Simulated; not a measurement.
# S8Pd2P2Na2, PBE: a self-consistent calculation at fixed positions

Program: an electronic-structure code (development build), plane waves with its own PAW datasets. The cell is strained, with displaced atoms. It was generated, and needn't be a real material.

## Input

Lengths are in Å, energies in eV and positions fractional. Keys for the starting density, mixing and convergence are left out.

```yaml
crystal:
  lattice:
    - [0.13539, 7.015303, -0.080496]
    - [7.334344, 0.13539, -0.033263]
    - [3.762704, 3.642712, -6.175843]
  atoms:
    - { symbol: S, position: [0.290334, 0.490813, 0.718033] }
    - { symbol: S, position: [0.483129, 0.994938, 0.720395] }
    - { symbol: S, position: [0.983114, 0.788868, 0.73194] }
    - { symbol: S, position: [0.801832, 0.297198, 0.707913] }
    - { symbol: S, position: [0.21938, 0.705456, 0.283857] }
    - { symbol: S, position: [0.004558, 0.208629, 0.287739] }
    - { symbol: S, position: [0.509354, 0.005483, 0.286395] }
    - { symbol: S, position: [0.706908, 0.506004, 0.27031] }
    - { symbol: Pd, position: [0.994625, 0.48997, 0.003229] }
    - { symbol: Pd, position: [0.501327, 0.999907, 0.995012] }
    - { symbol: P, position: [0.237169, 0.758112, 0.500131] }
    - { symbol: P, position: [0.749283, 0.243134, 0.496861] }
    - { symbol: Na, position: [0.248082, 0.245373, 0.50652] }
    - { symbol: Na, position: [0.747983, 0.748349, 0.50221] }
kpoints:
  mp_grid: { grid: [3, 3, 3], shift: [0.0, 0.0, 0.0] }
magnetization:
  spin_polarized: false
scf:
  occupations: { method: fermi_dirac }
  lower_state_search: "off"
hamiltonian:
  pseudopotentials: { kind: paw }
  xc: pbe
basis:
  ecutwfc: 420
```

## Result

- Free energy: -25653.6617 eV per cell, -1832.4044 eV per atom (its zero depends on the PAW datasets)
- Energy extrapolated to zero smearing: -25653.6609 eV per cell
- Valence electrons: 112
- k-points at the start of the run: 14
- Spin: not polarised

Electrons near each atom are the smooth valence density's integral over a sphere (radii in Å: S 1.32, Pd 1.40, P 1.39, Na 1.40). The spheres may overlap, only waves up to 11 Å⁻¹ are summed, and the values aren't ionic charges.

| Atom | Electrons |
|---|---|
| S 1 | 5.53 |
| S 2 | 5.57 |
| S 3 | 5.59 |
| S 4 | 5.45 |
| S 5 | 5.56 |
| S 6 | 5.71 |
| S 7 | 5.49 |
| S 8 | 5.58 |
| Pd 9 | 17.74 |
| Pd 10 | 17.51 |
| P 11 | 5.73 |
| P 12 | 5.81 |
| Na 13 | 8.23 |
| Na 14 | 8.20 |

Long-wave Fourier components of the smooth valence density, as the integral over the cell of the density times exp(-iG·r), in electrons:

| h k l | d, Å | Re | Im |
|---|---|---|---|
| 0 1 1 | 6.312 | -0.57 | 0.68 |
| 0 1 0 | 6.265 | 0.16 | -1.10 |
| 1 0 1 | 6.142 | 0.46 | 0.75 |
| 0 0 1 | 6.118 | 0.58 | 0.60 |
| 1 0 0 | 6.025 | 0.20 | 0.64 |
| 1 1 1 | 5.164 | -34.2 | -2.26 |
| 1 -1 0 | 4.974 | -33.5 | 0.55 |
| 1 1 2 | 3.990 | -36.0 | -0.87 |
| 1 1 0 | 3.904 | -34.9 | -2.05 |
| 1 -1 1 | 3.878 | -33.9 | 0.64 |
| 1 -1 -1 | 3.840 | -34.7 | -0.48 |
| 0 2 1 | 3.665 | 37.4 | 2.06 |
| 0 1 2 | 3.577 | -0.35 | 1.16 |
| 1 0 2 | 3.560 | 0.48 | -0.46 |

This state isn't known to be the ground state.
